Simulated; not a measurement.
# LiCs2F6Ga, PBE: a self-consistent calculation at fixed positions

Program: an electronic-structure code (development build), plane waves with its own PAW datasets. The cell is disordered. It was generated, and needn't be a real material.

## Input

Lengths are in Å, energies in eV and positions fractional. Keys for the starting density, mixing and convergence are left out.

```yaml
crystal:
  lattice:
    - [5.547973, -0.472883, -0.651021]
    - [-0.149073, 5.86523, 0.172659]
    - [0.682293, -0.395153, 5.588541]
  atoms:
    - { symbol: Li, position: [0.720768, 0.654969, 0.841152] }
    - { symbol: Cs, position: [0.220334, 0.702359, 0.527266] }
    - { symbol: Cs, position: [0.329256, 0.233396, 0.009601] }
    - { symbol: F, position: [0.726693, 0.652339, 0.218646] }
    - { symbol: F, position: [0.860692, 0.255655, 0.457366] }
    - { symbol: F, position: [0.13582, 0.167766, 0.473528] }
    - { symbol: F, position: [0.724482, 0.835663, 0.49415] }
    - { symbol: F, position: [0.062304, 0.662668, 0.024579] }
    - { symbol: F, position: [0.587005, 0.900086, 0.217066] }
    - { symbol: Ga, position: [0.814178, 0.077149, 0.768667] }
kpoints:
  mp_grid: { grid: [3, 3, 3], shift: [0.0, 0.5, 0.5] }
magnetization:
  spin_polarized: false
scf:
  occupations: { method: gaussian, width: 0.2295 }
  lower_state_search: "off"
hamiltonian:
  pseudopotentials: { kind: paw }
  xc: pbe
basis:
  ecutwfc: 420
```

## Result

- Free energy: -20174.4557 eV per cell, -2017.4456 eV per atom (its zero depends on the PAW datasets)
- Energy extrapolated to zero smearing: -20174.3461 eV per cell
- Valence electrons: 76
- k-points at the start of the run: 14
- Spin: not polarised

Electrons near each atom are the smooth valence density's integral over a sphere (radii in Å: Li 1.40, Cs 1.40, F 0.96, Ga 1.40). The spheres may overlap, only waves up to 11 Å⁻¹ are summed, and the values aren't ionic charges.

| Atom | Electrons |
|---|---|
| Li 1 | 2.61 |
| Cs 2 | 6.72 |
| Cs 3 | 6.71 |
| F 4 | 6.56 |
| F 5 | 6.62 |
| F 6 | 6.63 |
| F 7 | 6.70 |
| F 8 | 6.63 |
| F 9 | 6.58 |
| Ga 10 | 11.85 |

Long-wave Fourier components of the smooth valence density, as its integral over the cell times exp(-iG·r), in electrons:

| h k l | d, Å | Re | Im |
|---|---|---|---|
| 0 1 0 | 5.827 | 12.1 | 4.81 |
| 0 0 1 | 5.638 | -7.47 | -3.15 |
| 1 0 0 | 5.570 | 9.39 | 15.0 |
| 1 -1 0 | 4.274 | 4.05 | 15.6 |
| 0 1 -1 | 4.142 | -15.6 | -2.53 |
| 1 0 1 | 3.974 | -6.16 | 3.64 |
| 0 1 1 | 3.968 | 2.65 | 10.5 |
| 1 0 -1 | 3.951 | -3.87 | -11.2 |
| 1 1 0 | 3.818 | -8.24 | 2.77 |
| 1 -1 1 | 3.466 | -7.92 | -15.1 |
| 1 -1 -1 | 3.349 | 3.37 | -10.6 |
| 1 1 -1 | 3.197 | 4.56 | -4.23 |
| 1 1 1 | 3.126 | -15.4 | 26.5 |
| 0 2 0 | 2.913 | -13.9 | -15.4 |

This state isn't known to be the ground state.
